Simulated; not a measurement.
# Sr2Te2, PBE: a self-consistent calculation at fixed positions

Program: an electronic-structure code (development build), plane waves with its own PAW datasets. The cell is disordered. It was generated, and needn't be a real material.

## Input

Lengths are in Å, energies in eV and positions fractional. Keys for the starting density, mixing and convergence are left out.

```yaml
crystal:
  lattice:
    - [5.891239, -0.42298, 0.515234]
    - [-1.002825, 4.622662, -0.874098]
    - [0.224461, 0.382672, 5.53813]
  atoms:
    - { symbol: Sr, position: [0.915153, 0.322315, 0.57463] }
    - { symbol: Sr, position: [0.528654, 0.635668, 0.002195] }
    - { symbol: Te, position: [0.118871, 0.969466, 0.944976] }
    - { symbol: Te, position: [0.382938, 0.125977, 0.39547] }
kpoints:
  mp_grid: { grid: [3, 4, 4], shift: [0.5, 0.5, 0.5] }
magnetization:
  spin_polarized: false
scf:
  occupations: { method: fermi_dirac }
  lower_state_search: "off"
hamiltonian:
  pseudopotentials: { kind: paw }
  xc: pbe
basis:
  ecutwfc: 420
```

## Result

- Free energy: -21052.3001 eV per cell, -5263.0750 eV per atom (its zero depends on the PAW datasets)
- Energy extrapolated to zero smearing: -21052.2965 eV per cell
- Valence electrons: 52
- k-points at the start of the run: 24
- Spin: not polarised

Electrons near each atom are the smooth valence density's integral over a sphere (radii in Å: Sr 1.40, Te 1.40). The spheres may overlap, only waves up to 11 Å⁻¹ are summed, and the values aren't ionic charges.

| Atom | Electrons |
|---|---|
| Sr 1 | 8.01 |
| Sr 2 | 8.03 |
| Te 3 | 14.18 |
| Te 4 | 14.20 |

Long-wave Fourier components of the smooth valence density, as its integral over the cell times exp(-iG·r), in electrons:

| h k l | d, Å | Re | Im |
|---|---|---|---|
| 1 0 0 | 5.648 | -1.05 | -13.1 |
| 0 0 1 | 5.491 | 2.79 | -0.40 |
| 0 1 0 | 4.582 | 13.8 | -7.50 |
| 1 -1 0 | 4.178 | 6.29 | -14.2 |
| 1 0 1 | 4.128 | 0.83 | 7.93 |
| 1 0 -1 | 3.770 | 7.55 | -13.1 |
| 0 1 -1 | 3.690 | 5.74 | 19.3 |
| 1 -1 1 | 3.598 | 9.94 | 1.47 |
| 0 1 1 | 3.368 | -0.62 | 13.9 |
| 1 1 0 | 3.152 | 1.47 | -13.5 |
| 1 -1 -1 | 3.106 | 17.4 | 0.60 |
| 2 0 0 | 2.824 | 7.85 | 2.26 |
| 2 -1 0 | 2.777 | -14.3 | -3.67 |
| 1 1 -1 | 2.749 | 11.9 | -12.3 |

This state isn't known to be the ground state.
